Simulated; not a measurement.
# CH4, PBEsol: a self-consistent calculation at fixed positions

Program: an electronic-structure code (development build), plane waves with its own PAW datasets. The system is an isolated atom, molecule or cluster in a periodic box.

## Input

Lengths are in Å, energies in eV and positions fractional. Keys for the starting density, mixing and convergence are left out.

```yaml
crystal:
  lattice:
    - [11.634281, 0.0, 0.0]
    - [0.0, 11.459808, 0.0]
    - [0.0, 0.0, 11.482755]
  atoms:
    - { symbol: C, position: [0.498435646, 0.519682675, 0.526962589] }
    - { symbol: H, position: [0.482715838, 0.513246689, 0.431459465] }
    - { symbol: H, position: [0.574159902, 0.567676595, 0.541614583] }
    - { symbol: H, position: [0.501196539, 0.432323405, 0.55702728] }
    - { symbol: H, position: [0.425840098, 0.563248089, 0.568540535] }
kpoints:
  mp_grid: { grid: [1, 1, 1], shift: [0.0, 0.0, 0.0] }
magnetization:
  spin_polarized: false
scf:
  occupations: { method: gaussian, width: 0.084 }
  lower_state_search: "off"
hamiltonian:
  pseudopotentials: { kind: paw }
  xc: pbesol
basis:
  ecutwfc: 420
```

## Result

- Free energy: -310.3188 eV per cell, -62.0638 eV per atom (its zero depends on the PAW datasets)
- Energy extrapolated to zero smearing: -310.3188 eV per cell
- Valence electrons: 8
- k-points at the start of the run: 1
- Spin: not polarised

Electrons near each atom are the smooth valence density's integral over a sphere (radii in Å: C 1.06, H 0.66). The spheres may overlap, only waves up to 11 Å⁻¹ are summed, and the values aren't ionic charges.

| Atom | Electrons |
|---|---|
| C 1 | 4.65 |
| H 2 | 0.84 |
| H 3 | 0.91 |
| H 4 | 0.90 |
| H 5 | 0.86 |

Long-wave Fourier components of the smooth valence density, as its integral over the cell times exp(-iG·r), in electrons:

| h k l | d, Å | Re | Im |
|---|---|---|---|
| 1 0 0 | 11.634 | -7.54 | -0.13 |
| 0 0 1 | 11.483 | -7.42 | 1.24 |
| 0 1 0 | 11.460 | -7.46 | 0.93 |
| 1 0 1 | 8.173 | 7.02 | -1.04 |
| 1 0 -1 | 8.173 | 6.97 | 1.24 |
| 1 1 0 | 8.164 | 7.05 | -0.70 |
| 1 -1 0 | 8.164 | 7.03 | 0.96 |
| 0 1 1 | 8.111 | 6.77 | -1.99 |
| 0 1 -1 | 8.111 | 7.08 | 0.26 |
| 1 1 1 | 6.654 | -6.43 | 1.72 |
| 1 1 -1 | 6.654 | -6.65 | -0.38 |
| 1 -1 1 | 6.654 | -6.69 | 0.14 |
| 1 -1 -1 | 6.654 | -6.38 | -1.89 |
| 2 0 0 | 5.817 | 6.32 | 0.24 |

This state isn't known to be the ground state.
